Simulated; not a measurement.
# Cu2Sc2O4, LDA with spin-orbit coupling: a self-consistent calculation at fixed positions

Program: an electronic-structure code (development build), plane waves with its own PAW datasets. The cell matches entry 4000161 of the Crystallography Open Database, at 1.048 times its volume per atom.

## Input

Lengths are in Å, energies in eV and positions fractional. Keys for the starting density, mixing and convergence are left out.

```yaml
crystal:
  lattice:
    - [3.26808854, 0.0, 0.0]
    - [-1.63404427, 2.83024411, 0.0]
    - [0.0, 0.0, 11.58504019]
  atoms:
    - { symbol: Cu, position: [0.3333, 0.6667, 0.25], spin: 1, spin_axis: [0.0, 0.0, 1.0] }
    - { symbol: Cu, position: [0.6666, 0.3333, 0.75], spin: 1, spin_axis: [0.0, 0.0, 1.0] }
    - { symbol: Sc, position: [0.0, 0.0, 0.0] }
    - { symbol: Sc, position: [0.0, 0.0, 0.5] }
    - { symbol: O, position: [0.3333, 0.6667, 0.0895] }
    - { symbol: O, position: [0.6666, 0.3333, 0.5895] }
    - { symbol: O, position: [0.3333, 0.6667, 0.4105] }
    - { symbol: O, position: [0.6667, 0.3334, 0.9105] }
kpoints:
  mp_grid: { grid: [6, 6, 2], shift: [0.0, 0.0, 0.0] }
magnetization:
  noncollinear: true
  spin_orbit: true
scf:
  occupations: { method: fermi_dirac }
hamiltonian:
  pseudopotentials: { kind: paw_fr }
  xc: lda
basis:
  ecutwfc: 420
```

## Result

- Free energy: -19520.2492 eV per cell, -2440.0311 eV per atom (its zero depends on the PAW datasets)
- Energy extrapolated to zero smearing: -19520.2492 eV per cell
- Valence electrons: 84
- k-points at the start of the run: 72
- Spin: spinor wavefunctions, with every site's spin moment under 0.01 μB

Electrons near each atom are the smooth valence density's integral over a sphere (radii in Å: Cu 1.40, Sc 1.40, O 0.95). The spheres may overlap, only waves up to 11 Å⁻¹ are summed, and the values aren't ionic charges.

| Atom | Electrons |
|---|---|
| Cu 1 | 18.86 |
| Cu 2 | 18.86 |
| Sc 3 | 9.86 |
| Sc 4 | 9.86 |
| O 5 | 5.70 |
| O 6 | 5.70 |
| O 7 | 5.70 |
| O 8 | 5.70 |

Long-wave Fourier components of the smooth valence density, as its integral over the cell times exp(-iG·r), in electrons:

| h k l | d, Å | Re | Im |
|---|---|---|---|
| 0 0 2 | 5.793 | -7.12 | 0.00 |
| 0 0 4 | 2.896 | 30.0 | 0.00 |
| 1 0 0 | 2.830 | -10.8 | -0.01 |
| 1 -1 0 | 2.830 | -10.9 | -0.01 |
| 0 1 0 | 2.830 | -10.8 | 0.00 |
| 1 0 1 | 2.749 | -31.9 | -0.01 |
| 1 0 -1 | 2.749 | 31.9 | 0.01 |
| 1 -1 1 | 2.749 | 31.9 | 0.01 |
| 1 -1 -1 | 2.749 | -31.9 | -0.01 |
| 0 1 1 | 2.749 | 31.9 | 0.00 |
| 0 1 -1 | 2.749 | -31.9 | 0.00 |
| 1 0 2 | 2.543 | 20.7 | 0.01 |
| 1 0 -2 | 2.543 | 20.7 | 0.00 |
| 1 -1 2 | 2.543 | 20.7 | 0.00 |

This state isn't known to be the ground state.
